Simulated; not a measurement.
# Ag4Na2, r2SCAN: a self-consistent calculation at fixed positions

Program: an electronic-structure code (development build), plane waves with its own PAW datasets. The cell is strained, with displaced atoms. It was generated, and needn't be a real material.

## Input

Lengths are in Å, energies in eV and positions fractional. Keys for the starting density, mixing and convergence are left out.

```yaml
crystal:
  lattice:
    - [0.009786, 4.014861, 4.105086]
    - [3.982698, 0.019626, 4.095245]
    - [4.019611, 4.041934, -0.017287]
  atoms:
    - { symbol: Ag, position: [0.634711, 0.61987, 0.641803] }
    - { symbol: Ag, position: [0.121851, 0.635423, 0.631639] }
    - { symbol: Ag, position: [0.604082, 0.648354, 0.100516] }
    - { symbol: Ag, position: [0.644237, 0.056238, 0.67374] }
    - { symbol: Na, position: [0.983667, 0.030296, 0.954232] }
    - { symbol: Na, position: [0.226762, 0.271262, 0.237358] }
kpoints:
  mp_grid: { grid: [4, 4, 4], shift: [0.0, 0.0, 0.0] }
magnetization:
  spin_polarized: false
scf:
  occupations: { method: fermi_dirac }
  lower_state_search: "off"
hamiltonian:
  pseudopotentials: { kind: paw }
  xc: r2scan
basis:
  ecutwfc: 500
```

## Result

- Free energy: -33392.5055 eV per cell, -5565.4176 eV per atom (its zero depends on the PAW datasets)
- Energy extrapolated to zero smearing: -33392.4687 eV per cell
- Valence electrons: 94
- k-points at the start of the run: 36
- Spin: not polarised

Electrons near each atom are the smooth valence density's integral over a sphere (radii in Å: Ag 1.40, Na 1.40). The spheres may overlap, only waves up to 11 Å⁻¹ are summed, and the values aren't ionic charges.

| Atom | Electrons |
|---|---|
| Ag 1 | 18.11 |
| Ag 2 | 18.10 |
| Ag 3 | 18.17 |
| Ag 4 | 18.23 |
| Na 5 | 8.27 |
| Na 6 | 8.23 |

Long-wave Fourier components of the smooth valence density, as its integral over the cell times exp(-iG·r), in electrons:

| h k l | d, Å | Re | Im |
|---|---|---|---|
| 0 0 1 | 4.697 | -7.30 | 23.4 |
| 1 1 1 | 4.670 | -13.5 | -15.4 |
| 1 0 0 | 4.654 | -12.7 | 16.2 |
| 0 1 0 | 4.639 | -10.1 | 21.0 |
| 1 1 0 | 4.109 | -4.61 | -1.48 |
| 1 0 1 | 4.018 | -13.0 | 2.10 |
| 0 1 1 | 3.996 | -4.68 | 1.11 |
| 0 1 -1 | 2.875 | 15.8 | -7.59 |
| 1 0 -1 | 2.874 | 12.7 | 1.55 |
| 2 1 1 | 2.870 | 12.3 | 8.51 |
| 1 2 1 | 2.855 | 14.1 | -6.07 |
| 1 1 2 | 2.850 | 12.4 | -1.63 |
| 1 -1 0 | 2.817 | 13.7 | 11.1 |
| 1 1 -1 | 2.475 | 21.4 | -19.5 |

This state isn't known to be the ground state.
